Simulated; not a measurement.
# Al3SbPd2, r2SCAN0: a self-consistent calculation at fixed positions

Program: an electronic-structure code (development build), plane waves with its own PAW datasets. The cell is a known structure type with other elements put in, at an estimated volume. It was generated, and needn't be a real material.

## Input

Lengths are in Å, energies in eV and positions fractional. Keys for the starting density, mixing and convergence are left out.

```yaml
crystal:
  lattice:
    - [5.35014825, 0.0, 0.0]
    - [-2.67507412, 4.63336745, 0.0]
    - [0.0, 0.0, 4.13412095]
  atoms:
    - { symbol: Al, position: [0.5, 0.0, 0.5] }
    - { symbol: Al, position: [0.5, 0.5, 0.5] }
    - { symbol: Al, position: [0.0, 0.5, 0.5] }
    - { symbol: Sb, position: [0.0, 0.0, 0.0] }
    - { symbol: Pd, position: [0.3333, 0.6667, 0.0], spin: 1.0 }
    - { symbol: Pd, position: [0.6666, 0.3333, 0.0], spin: -1.0 }
kpoints:
  mp_grid: { grid: [2, 2, 3], shift: [0, 0, 0] }
magnetization:
  spin_polarized: true
scf:
  occupations: { method: fermi_dirac }
hamiltonian:
  pseudopotentials: { kind: paw }
  xc: r2scan0
basis:
  ecutwfc: 500
```

## Result

The hybrid ran on the mesh above. Its free energy and density were then corrected to a 4×4×4 mesh, by adding the change that an r2SCAN run showed between the two meshes.

- Free energy: -22091.1962 eV per cell, -3681.8660 eV per atom (its zero depends on the PAW datasets)
- Valence electrons: 60
- k-points at the start of the run: 8
- Spin: collinear
- Total spin moment of the cell: about 0.0 μB

Electrons near each atom are the smooth valence density's integral over a sphere (radii in Å: Al 1.40, Sb 1.40, Pd 1.40). The spheres may overlap, only waves up to 11 Å⁻¹ are summed, and the values aren't ionic charges. The spin moments are the program's own, from other spheres that don't overlap.

| Atom | Electrons | Spin moment, μB |
|---|---|---|
| Al 1 | 2.30 | 0.00 |
| Al 2 | 2.30 | 0.00 |
| Al 3 | 2.30 | 0.00 |
| Sb 4 | 12.91 | -0.10 |
| Pd 5 | 17.59 | -0.01 |
| Pd 6 | 17.59 | -0.01 |

Long-wave Fourier components of the smooth valence density, as its integral over the cell times exp(-iG·r), in electrons:

| h k l | d, Å | Re | Im |
|---|---|---|---|
| 0 1 0 | 4.633 | -4.76 | 0.00 |
| 1 0 0 | 4.633 | -4.77 | 0.00 |
| 1 -1 0 | 4.633 | -4.77 | 0.00 |
| 0 0 1 | 4.134 | 35.7 | 0.00 |
| 0 1 1 | 3.085 | -2.39 | 0.00 |
| 0 1 -1 | 3.085 | -2.39 | 0.00 |
| 1 0 1 | 3.085 | -2.40 | 0.00 |
| 1 0 -1 | 3.085 | -2.40 | 0.00 |
| 1 -1 1 | 3.085 | -2.40 | 0.00 |
| 1 -1 -1 | 3.085 | -2.40 | 0.00 |
| 1 1 0 | 2.675 | 29.0 | 0.01 |
| 1 -2 0 | 2.675 | 29.0 | 0.01 |
| 2 -1 0 | 2.675 | 29.0 | 0.01 |
| 0 2 0 | 2.317 | -2.07 | 0.00 |

This state isn't known to be the ground state.
